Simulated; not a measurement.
# YbS2Na, r2SCAN: a self-consistent calculation at fixed positions

Program: an electronic-structure code (development build), plane waves with its own PAW datasets. The cell is strained, with displaced atoms. It was generated, and needn't be a real material.

## Input

Lengths are in Å, energies in eV and positions fractional. Keys for the starting density, mixing and convergence are left out.

```yaml
crystal:
  lattice:
    - [4.033107, 0.042368, -0.041805]
    - [-1.979862, 3.416194, 0.007741]
    - [-2.07482, 1.098981, 6.775613]
  atoms:
    - { symbol: Yb, position: [0.026652, 0.989895, 0.007662] }
    - { symbol: S, position: [0.236073, 0.757631, 0.781716] }
    - { symbol: S, position: [0.722063, 0.212928, 0.271639] }
    - { symbol: Na, position: [0.443764, 0.471329, 0.479611] }
kpoints:
  mp_grid: { grid: [5, 5, 3], shift: [0.5, 0.0, 0.0] }
magnetization:
  spin_polarized: false
scf:
  occupations: { method: fermi_dirac }
  lower_state_search: standard
hamiltonian:
  pseudopotentials: { kind: paw }
  xc: r2scan
basis:
  ecutwfc: 500
```

## Result

- Free energy: -17113.0401 eV per cell, -4278.2600 eV per atom (its zero depends on the PAW datasets)
- Energy extrapolated to zero smearing: -17112.9339 eV per cell
- Valence electrons: 45
- k-points at the start of the run: 38
- Spin: not polarised

Electrons near each atom are the smooth valence density's integral over a sphere (radii in Å: Yb 1.40, S 1.32, Na 1.40). The spheres may overlap, only waves up to 11 Å⁻¹ are summed, and the values aren't ionic charges.

| Atom | Electrons |
|---|---|
| Yb 1 | 21.90 |
| S 2 | 5.35 |
| S 3 | 5.33 |
| Na 4 | 8.31 |

Long-wave Fourier components of the smooth valence density, as its integral over the cell times exp(-iG·r), in electrons:

| h k l | d, Å | Re | Im |
|---|---|---|---|
| 0 0 1 | 6.758 | 13.8 | -2.16 |
| 1 0 0 | 3.446 | 10.5 | -5.42 |
| 1 -1 -1 | 3.405 | 9.38 | -3.69 |
| 0 1 0 | 3.393 | 11.5 | -0.06 |
| 0 0 2 | 3.379 | 18.0 | 2.25 |
| 1 0 -1 | 3.339 | 17.9 | -2.43 |
| 1 -1 0 | 3.249 | 17.3 | -2.98 |
| 0 1 1 | 3.248 | 17.7 | 2.82 |
| 1 -1 -2 | 2.869 | 26.8 | -0.88 |
| 1 0 1 | 2.857 | 26.1 | -0.55 |
| 0 1 -1 | 2.854 | 27.0 | 3.37 |
| 1 0 -2 | 2.683 | 8.77 | -1.79 |
| 0 1 2 | 2.612 | 8.44 | -2.93 |
| 1 -1 1 | 2.608 | 8.60 | -6.04 |

This state isn't known to be the ground state.
